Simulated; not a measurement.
# HgCs2F6Mo, BLYP: a self-consistent calculation at fixed positions

Program: an electronic-structure code (development build), plane waves with its own PAW datasets. The cell is a crystal's, with a point defect. It was generated, and needn't be a real material.

## Input

Lengths are in Å, energies in eV and positions fractional. Keys for the starting density, mixing and convergence are left out.

```yaml
crystal:
  lattice:
    - [-0.049236, 4.761428, 4.690648]
    - [4.708602, -0.011848, 4.65326]
    - [4.730354, 4.745792, -0.0336]
  atoms:
    - { symbol: Hg, position: [0.474643, 0.52676, 0.45236] }
    - { symbol: Cs, position: [0.222605, 0.27211, 0.268537] }
    - { symbol: Cs, position: [0.743912, 0.758738, 0.775753] }
    - { symbol: F, position: [0.7737, 0.208859, 0.23701] }
    - { symbol: F, position: [0.195142, 0.807104, 0.217066] }
    - { symbol: F, position: [0.17967, 0.764365, 0.777484] }
    - { symbol: F, position: [0.765543, 0.200678, 0.81964] }
    - { symbol: F, position: [0.202013, 0.196615, 0.774935] }
    - { symbol: F, position: [0.8027, 0.757463, 0.250303] }
    - { symbol: Mo, position: [0.018508, 0.014073, 0.993217] }
kpoints:
  mp_grid: { grid: [3, 4, 4], shift: [0.0, 0.0, 0.0] }
magnetization:
  spin_polarized: false
scf:
  occupations: { method: fermi_dirac }
  lower_state_search: "off"
hamiltonian:
  pseudopotentials: { kind: paw }
  xc: blyp
basis:
  ecutwfc: 420
```

## Result

- Free energy: -35059.0760 eV per cell, -3505.9076 eV per atom (its zero depends on the PAW datasets)
- Energy extrapolated to zero smearing: -35058.9187 eV per cell
- Valence electrons: 94
- k-points at the start of the run: 26
- Spin: not polarised

Electrons near each atom are the smooth valence density's integral over a sphere (radii in Å: Hg 1.40, Cs 1.40, F 0.96, Mo 1.40). The spheres may overlap, only waves up to 11 Å⁻¹ are summed, and the values aren't ionic charges.

| Atom | Electrons |
|---|---|
| Hg 1 | 18.56 |
| Cs 2 | 6.68 |
| Cs 3 | 6.68 |
| F 4 | 6.67 |
| F 5 | 6.74 |
| F 6 | 6.64 |
| F 7 | 6.68 |
| F 8 | 6.82 |
| F 9 | 6.66 |
| Mo 10 | 13.18 |

Long-wave Fourier components of the smooth valence density, as its integral over the cell times exp(-iG·r), in electrons:

| h k l | d, Å | Re | Im |
|---|---|---|---|
| 1 0 0 | 5.502 | 5.61 | -2.88 |
| 0 0 1 | 5.478 | 1.72 | -5.34 |
| 0 1 0 | 5.444 | 2.60 | 2.52 |
| 1 1 1 | 5.426 | 2.14 | -6.13 |
| 1 0 1 | 4.760 | 28.2 | 6.89 |
| 0 1 1 | 4.744 | 29.0 | 2.82 |
| 1 1 0 | 4.688 | 29.6 | 0.53 |
| 1 -1 0 | 3.370 | 19.8 | 1.71 |
| 1 0 -1 | 3.360 | 19.1 | -1.38 |
| 1 1 2 | 3.350 | 16.2 | 4.03 |
| 2 1 1 | 3.341 | 19.1 | 5.76 |
| 0 1 -1 | 3.339 | 19.2 | -8.68 |
| 1 2 1 | 3.310 | 19.7 | -7.21 |
| 1 -1 -1 | 2.875 | -6.85 | -1.10 |

This state isn't known to be the ground state.
